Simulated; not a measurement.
# Ni4Ge4Ce2, PBE: a self-consistent calculation at fixed positions

Program: an electronic-structure code (development build), plane waves with its own PAW datasets. The cell is a known structure type with other elements put in, at an estimated volume. It was generated, and needn't be a real material.

## Input

Lengths are in Å, energies in eV and positions fractional. Keys for the starting density, mixing and convergence are left out.

```yaml
crystal:
  lattice:
    - [4.12286709, 0.0, 0.0]
    - [0.0, 4.12286709, 0.0]
    - [0.0, 0.0, 9.81125709]
  atoms:
    - { symbol: Ni, position: [0.0, 0.0, 0.0], spin: 2.0 }
    - { symbol: Ni, position: [0.5, 0.5, 0.0], spin: -2.0 }
    - { symbol: Ge, position: [0.0, 0.5, 0.86] }
    - { symbol: Ge, position: [0.5, 0.0, 0.14] }
    - { symbol: Ce, position: [0.0, 0.5, 0.26], spin: 1.0 }
    - { symbol: Ce, position: [0.5, 0.0, 0.74], spin: -1.0 }
    - { symbol: Ge, position: [0.0, 0.0, 0.5] }
    - { symbol: Ge, position: [0.5, 0.5, 0.5] }
    - { symbol: Ni, position: [0.0, 0.5, 0.63], spin: 2.0 }
    - { symbol: Ni, position: [0.5, 0.0, 0.37], spin: -2.0 }
kpoints:
  mp_grid: { grid: [5, 5, 2], shift: [0.0, 0.0, 0.5] }
magnetization:
  spin_polarized: true
scf:
  occupations: { method: fermi_dirac }
hamiltonian:
  pseudopotentials: { kind: paw }
  xc: pbe
basis:
  ecutwfc: 420
```

## Result

- Free energy: -53696.8036 eV per cell, -5369.6804 eV per atom (its zero depends on the PAW datasets)
- Energy extrapolated to zero smearing: -53696.5918 eV per cell
- Valence electrons: 152
- k-points at the start of the run: 9
- Spin: collinear, with every site's spin moment under 0.01 μB

Electrons near each atom are the smooth valence density's integral over a sphere (radii in Å: Ni 1.38, Ge 1.40, Ce 1.40). The spheres may overlap, only waves up to 11 Å⁻¹ are summed, and the values aren't ionic charges.

| Atom | Electrons |
|---|---|
| Ni 1 | 17.67 |
| Ni 2 | 17.67 |
| Ge 3 | 13.27 |
| Ge 4 | 13.27 |
| Ce 5 | 9.47 |
| Ce 6 | 9.47 |
| Ge 7 | 13.23 |
| Ge 8 | 13.23 |
| Ni 9 | 18.07 |
| Ni 10 | 18.07 |

Long-wave Fourier components of the smooth valence density, as the integral over the cell of the density times exp(-iG·r), in electrons:

| h k l | d, Å | Re | Im |
|---|---|---|---|
| 0 0 1 | 9.811 | -0.03 | 0.00 |
| 0 0 2 | 4.906 | 33.3 | 0.00 |
| 0 1 1 | 3.801 | 0.00 | -26.0 |
| 0 1 -1 | 3.801 | 0.00 | 26.0 |
| 1 0 1 | 3.801 | 0.00 | 26.0 |
| 1 0 -1 | 3.801 | 0.00 | -26.0 |
| 0 0 3 | 3.270 | 14.2 | 0.00 |
| 0 1 2 | 3.156 | 0.00 | 7.07 |
| 0 1 -2 | 3.156 | 0.00 | -7.07 |
| 1 0 2 | 3.156 | 0.00 | -7.07 |
| 1 0 -2 | 3.156 | 0.00 | 7.07 |
| 1 1 0 | 2.915 | -8.50 | 0.00 |
| 1 -1 0 | 2.915 | -8.50 | 0.00 |
| 1 1 1 | 2.795 | 14.4 | 0.00 |

This state isn't known to be the ground state. An open f shell has many self-consistent states, and a run often ends in a higher one.
